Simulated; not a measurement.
# PrO6Co2, PBE: a self-consistent calculation at fixed positions

Program: an electronic-structure code (development build), plane waves with its own PAW datasets. The cell is a crystal's, with a point defect. It was generated, and needn't be a real material.

## Input

Lengths are in Å, energies in eV and positions fractional. Keys for the starting density, mixing and convergence are left out.

```yaml
crystal:
  lattice:
    - [3.704948, 0.148847, -3.777582]
    - [-0.035289, 3.839728, -0.184136]
    - [3.650958, -0.219424, 3.723592]
  atoms:
    - { symbol: Pr, position: [0.993523, 0.002326, 0.98898] }
    - { symbol: O, position: [0.235828, 0.505955, 0.236748] }
    - { symbol: O, position: [0.759698, 0.490334, 0.731788] }
    - { symbol: O, position: [0.238608, 0.477773, 0.735937] }
    - { symbol: O, position: [0.75253, 0.50654, 0.221648] }
    - { symbol: O, position: [0.030503, 0.9902, 0.487011] }
    - { symbol: O, position: [0.525365, 0.010198, 0.999634] }
    - { symbol: Co, position: [0.01639, 0.480505, 0.492797] }
    - { symbol: Co, position: [0.516165, 0.511617, 0.005424] }
kpoints:
  mp_grid: { grid: [4, 5, 4], shift: [0.0, 0.5, 0.0] }
magnetization:
  spin_polarized: false
scf:
  occupations: { method: gaussian, width: 0.0132 }
  lower_state_search: "off"
hamiltonian:
  pseudopotentials: { kind: paw }
  xc: pbe
basis:
  ecutwfc: 420
```

## Result

- Free energy: -20587.3887 eV per cell, -2287.4876 eV per atom (its zero depends on the PAW datasets)
- Energy extrapolated to zero smearing: -20587.3879 eV per cell
- Valence electrons: 83
- k-points at the start of the run: 42
- Spin: not polarised

Electrons near each atom are the smooth valence density's integral over a sphere (radii in Å: Pr 1.40, O 0.95, Co 1.39). The spheres may overlap, only waves up to 11 Å⁻¹ are summed, and the values aren't ionic charges.

| Atom | Electrons |
|---|---|
| Pr 1 | 10.27 |
| O 2 | 5.61 |
| O 3 | 5.58 |
| O 4 | 5.64 |
| O 5 | 5.70 |
| O 6 | 5.57 |
| O 7 | 5.57 |
| Co 8 | 18.37 |
| Co 9 | 18.07 |

Long-wave Fourier components of the smooth valence density, as its integral over the cell times exp(-iG·r), in electrons:

| h k l | d, Å | Re | Im |
|---|---|---|---|
| 1 0 0 | 5.284 | 10.6 | 0.24 |
| 0 0 1 | 5.201 | 9.52 | -0.90 |
| 0 1 0 | 3.825 | -29.8 | -1.41 |
| 1 0 -1 | 3.737 | -29.3 | 5.07 |
| 1 0 1 | 3.677 | -29.5 | 5.18 |
| 0 1 -1 | 3.209 | 4.38 | 0.91 |
| 1 1 0 | 3.182 | 4.34 | -1.99 |
| 1 -1 0 | 3.022 | 4.98 | 2.04 |
| 0 1 1 | 2.968 | 6.21 | 2.88 |
| 1 1 -1 | 2.813 | 20.4 | -0.17 |
| 1 -1 1 | 2.678 | 19.5 | -1.29 |
| 2 0 0 | 2.642 | 18.7 | -7.82 |
| 1 1 1 | 2.625 | 19.4 | -0.84 |
| 0 0 2 | 2.600 | 19.6 | -2.18 |

This state isn't known to be the ground state.
